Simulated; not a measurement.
# TiPb2, PBE: a self-consistent calculation at fixed positions

Program: an electronic-structure code (development build), plane waves with its own PAW datasets. The cell is a known structure type with other elements put in, then strained and with its atoms displaced. It was generated, and needn't be a real material.

## Input

Lengths are in Å, energies in eV and positions fractional. Keys for the starting density, mixing and convergence are left out.

```yaml
crystal:
  lattice:
    - [0.088599, 3.411997, 3.352126]
    - [3.590986, 0.053731, 3.386993]
    - [3.468314, 3.324193, 0.176403]
  atoms:
    - { symbol: Ti, position: [0.0151, 0.982397, 0.007038] }
    - { symbol: Pb, position: [0.255862, 0.237988, 0.265537] }
    - { symbol: Pb, position: [0.793034, 0.763796, 0.715106] }
kpoints:
  mp_grid: { grid: [5, 5, 5], shift: [0.0, 0.0, 0.0] }
magnetization:
  spin_polarized: false
scf:
  occupations: { method: fermi_dirac }
  lower_state_search: "off"
hamiltonian:
  pseudopotentials: { kind: paw }
  xc: pbe
basis:
  ecutwfc: 420
```

## Result

- Free energy: -26311.1343 eV per cell, -8770.3781 eV per atom (its zero depends on the PAW datasets)
- Energy extrapolated to zero smearing: -26311.0706 eV per cell
- Valence electrons: 40
- k-points at the start of the run: 63
- Spin: not polarised

Electrons near each atom are the smooth valence density's integral over a sphere (radii in Å: Ti 1.40, Pb 1.40). The spheres may overlap, only waves up to 11 Å⁻¹ are summed, and the values aren't ionic charges.

| Atom | Electrons |
|---|---|
| Ti 1 | 10.87 |
| Pb 2 | 12.18 |
| Pb 3 | 12.19 |

Long-wave Fourier components of the smooth valence density, as its integral over the cell times exp(-iG·r), in electrons:

| h k l | d, Å | Re | Im |
|---|---|---|---|
| 1 1 1 | 4.010 | 8.05 | -0.17 |
| 0 1 0 | 3.920 | 10.2 | 0.97 |
| 1 0 0 | 3.873 | 10.8 | -1.14 |
| 0 0 1 | 3.736 | 5.56 | -0.57 |
| 0 1 1 | 3.480 | -9.07 | -0.41 |
| 1 0 1 | 3.339 | -8.73 | 0.44 |
| 1 1 0 | 3.274 | -8.02 | 2.68 |
| 1 2 1 | 2.463 | 17.8 | -0.71 |
| 1 -1 0 | 2.424 | 17.3 | -2.94 |
| 1 1 2 | 2.395 | 17.1 | -0.85 |
| 2 1 1 | 2.390 | 16.8 | -3.53 |
| 1 0 -1 | 2.313 | 15.8 | -2.48 |
| 0 1 -1 | 2.289 | 15.8 | 0.20 |
| 1 2 2 | 2.118 | 4.76 | 0.20 |

This state isn't known to be the ground state.
